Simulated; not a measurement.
# Mo4As8, a composed functional +U: a self-consistent calculation at fixed positions

Program: an electronic-structure code (development build), plane waves with its own PAW datasets. The cell is a slab in vacuum. It was generated, and needn't be a real material.

## Input

Lengths are in Å, energies in eV and positions fractional. Keys for the starting density, mixing and convergence are left out.

```yaml
crystal:
  lattice:
    - [3.423092, 0.0, 0.0]
    - [-1.61892, -4.581357, 0.0]
    - [0.0, 0.0, 29.07880018]
  atoms:
    - { symbol: Mo, position: [0.722318, 0.74003, 0.46817126] }
    - { symbol: Mo, position: [0.435339, 0.932969, 0.70769083] }
    - { symbol: Mo, position: [0.625835, 0.473184, 0.36747834] }
    - { symbol: Mo, position: [0.261418, 0.608854, 0.60855069] }
    - { symbol: As, position: [0.810281, 0.768994, 0.29230917] }
    - { symbol: As, position: [0.408623, 0.941329, 0.53704332] }
    - { symbol: As, position: [0.138563, 0.272372, 0.30055514] }
    - { symbol: As, position: [0.677082, 0.445352, 0.55645854] }
    - { symbol: As, position: [0.087938, 0.398008, 0.44068366] }
    - { symbol: As, position: [0.62354, 0.44197, 0.69230825] }
    - { symbol: As, position: [0.357205, 0.877373, 0.39228724] }
    - { symbol: As, position: [0.917498, 0.026958, 0.63185573] }
kpoints:
  mp_grid: { grid: [6, 4, 1], shift: [0.5, 0.5, 0.0] }
magnetization:
  spin_polarized: false
scf:
  occupations: { method: fermi_dirac, width: 0.038 }
  lower_state_search: "off"
hamiltonian:
  pseudopotentials: { kind: paw }
  xc: { exchange: rpbe, correlation: pbe }
  hubbard:
    projectors: all-electron-ortho-atomic
    sites: [{ species: Mo, l: d, u_eff: 2.63 }]
efield:
  axis: 3
  dipole_correction: true
basis:
  ecutwfc: 420
```

## Result

- Free energy: -58731.7018 eV per cell, -4894.3085 eV per atom (its zero depends on the PAW datasets)
- Energy extrapolated to zero smearing: -58731.6800 eV per cell
- Valence electrons: 176
- k-points at the start of the run: 12
- Spin: not polarised

Electrons near each atom are the smooth valence density's integral over a sphere (radii in Å: Mo 1.40, As 1.40). The spheres may overlap, only waves up to 11 Å⁻¹ are summed, and the values aren't ionic charges.

| Atom | Electrons |
|---|---|
| Mo 1 | 12.66 |
| Mo 2 | 12.46 |
| Mo 3 | 12.67 |
| Mo 4 | 12.85 |
| As 5 | 14.00 |
| As 6 | 14.15 |
| As 7 | 14.06 |
| As 8 | 14.40 |
| As 9 | 14.32 |
| As 10 | 14.05 |
| As 11 | 14.12 |
| As 12 | 14.08 |

Eigenvalues of the Hubbard occupation matrices (for one spin):

- Mo 1 4d: 0.44 0.51 0.53 0.56 0.67
- Mo 2 4d: 0.25 0.45 0.55 0.70 0.72
- Mo 3 4d: 0.46 0.51 0.53 0.58 0.61
- Mo 4 4d: 0.47 0.52 0.56 0.58 0.63

Long-wave Fourier components of the smooth valence density, as its integral over the cell times exp(-iG·r), in electrons:

| h k l | d, Å | Re | Im |
|---|---|---|---|
| 0 0 1 | 29.079 | -115 | -0.65 |
| 0 0 2 | 14.539 | 3.80 | -1.48 |
| 0 0 3 | 9.693 | 43.1 | 3.62 |
| 0 0 4 | 7.270 | -11.2 | -1.74 |
| 0 0 5 | 5.816 | -18.0 | -1.85 |
| 0 0 6 | 4.846 | -4.06 | 0.64 |
| 0 1 0 | 4.581 | -10.6 | 14.9 |
| 0 1 1 | 4.526 | 11.0 | -5.16 |
| 0 1 -1 | 4.526 | 8.08 | -19.1 |
| 0 1 2 | 4.370 | -7.25 | -0.33 |
| 0 1 -2 | 4.370 | -3.94 | 15.2 |
| 0 0 7 | 4.154 | 35.4 | 6.04 |
| 0 1 3 | 4.142 | 1.03 | -1.22 |
| 0 1 -3 | 4.142 | -1.63 | -8.36 |

This state isn't known to be the ground state.
